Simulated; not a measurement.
# Cu2O4Cs4, r2SCAN: a self-consistent calculation at fixed positions

Program: an electronic-structure code (development build), plane waves with its own PAW datasets. The cell matches entry 1536867 of the Crystallography Open Database, at 0.966 times its volume per atom.

## Input

Lengths are in Å, energies in eV and positions fractional. Keys for the starting density, mixing and convergence are left out.

```yaml
crystal:
  lattice:
    - [-3.9312671, 3.9312671, 14.39158103]
    - [1.96563355, -1.96563355, 7.19579051]
    - [1.96563355, 1.96563355, -7.19579051]
  atoms:
    - { symbol: Cu, position: [0.0, 0.0, 0.0] }
    - { symbol: Cu, position: [0.5, 0.0, 0.0] }
    - { symbol: O, position: [0.0, 0.5, 0.5] }
    - { symbol: O, position: [0.5, 0.5, 0.5] }
    - { symbol: O, position: [0.25, 0.0, 0.5] }
    - { symbol: O, position: [0.75, 0.0, 0.5] }
    - { symbol: Cs, position: [0.125, 0.75, 0.5] }
    - { symbol: Cs, position: [0.625, 0.75, 0.5] }
    - { symbol: Cs, position: [0.375, 0.25, 0.5] }
    - { symbol: Cs, position: [0.875, 0.25, 0.5] }
kpoints:
  mp_grid: { grid: [3, 5, 6], shift: [0.5, 0.0, 0.0] }
magnetization:
  spin_polarized: true
scf:
  occupations: { method: fermi_dirac, width: 0.0644 }
hamiltonian:
  pseudopotentials: { kind: paw }
  xc: r2scan
total_charge: -2
basis:
  ecutwfc: 500
```

## Result

- Free energy: -38243.5399 eV per cell, -3824.3540 eV per atom (its zero depends on the PAW datasets)
- Energy extrapolated to zero smearing: -38243.4910 eV per cell
- Valence electrons: 100
- k-points at the start of the run: 46
- Spin: collinear
- Total spin moment of the cell: about 1.2 μB

Electrons near each atom are the smooth valence density's integral over a sphere (radii in Å: Cu 1.40, O 0.95, Cs 1.40). The spheres may overlap, only waves up to 11 Å⁻¹ are summed, and the values aren't ionic charges. The spin moments are the program's own, from other spheres that don't overlap.

| Atom | Electrons | Spin moment, μB |
|---|---|---|
| Cu 1 | 18.95 | 0.06 |
| Cu 2 | 18.95 | 0.06 |
| O 3 | 5.53 | 0.27 |
| O 4 | 5.53 | 0.27 |
| O 5 | 5.53 | 0.25 |
| O 6 | 5.53 | 0.25 |
| Cs 7 | 7.18 | 0.00 |
| Cs 8 | 7.18 | 0.00 |
| Cs 9 | 7.18 | 0.00 |
| Cs 10 | 7.18 | 0.00 |

Long-wave Fourier components of the smooth valence density, as its integral over the cell times exp(-iG·r), in electrons:

| h k l | d, Å | Re | Im |
|---|---|---|---|
| 2 1 -1 | 7.196 | 30.6 | 0.00 |
| 2 0 0 | 3.792 | 31.4 | 0.00 |
| 0 1 0 | 3.792 | 31.4 | 0.00 |
| 2 0 -1 | 3.792 | 31.4 | 0.00 |
| 0 1 -1 | 3.792 | 31.4 | 0.00 |
| 4 2 -2 | 3.598 | 67.8 | 0.00 |
| 4 1 -1 | 3.041 | 28.9 | 0.00 |
| 2 2 -1 | 3.041 | 28.9 | 0.00 |
| 4 1 -2 | 3.041 | 28.9 | 0.00 |
| 2 2 -2 | 3.041 | 28.9 | 0.00 |
| 0 0 1 | 2.780 | 1.40 | 0.00 |
| 2 -1 0 | 2.780 | 1.40 | 0.00 |
| 2 1 0 | 2.593 | 18.9 | 0.00 |
| 4 0 -1 | 2.593 | 18.9 | 0.00 |

This state isn't known to be the ground state.
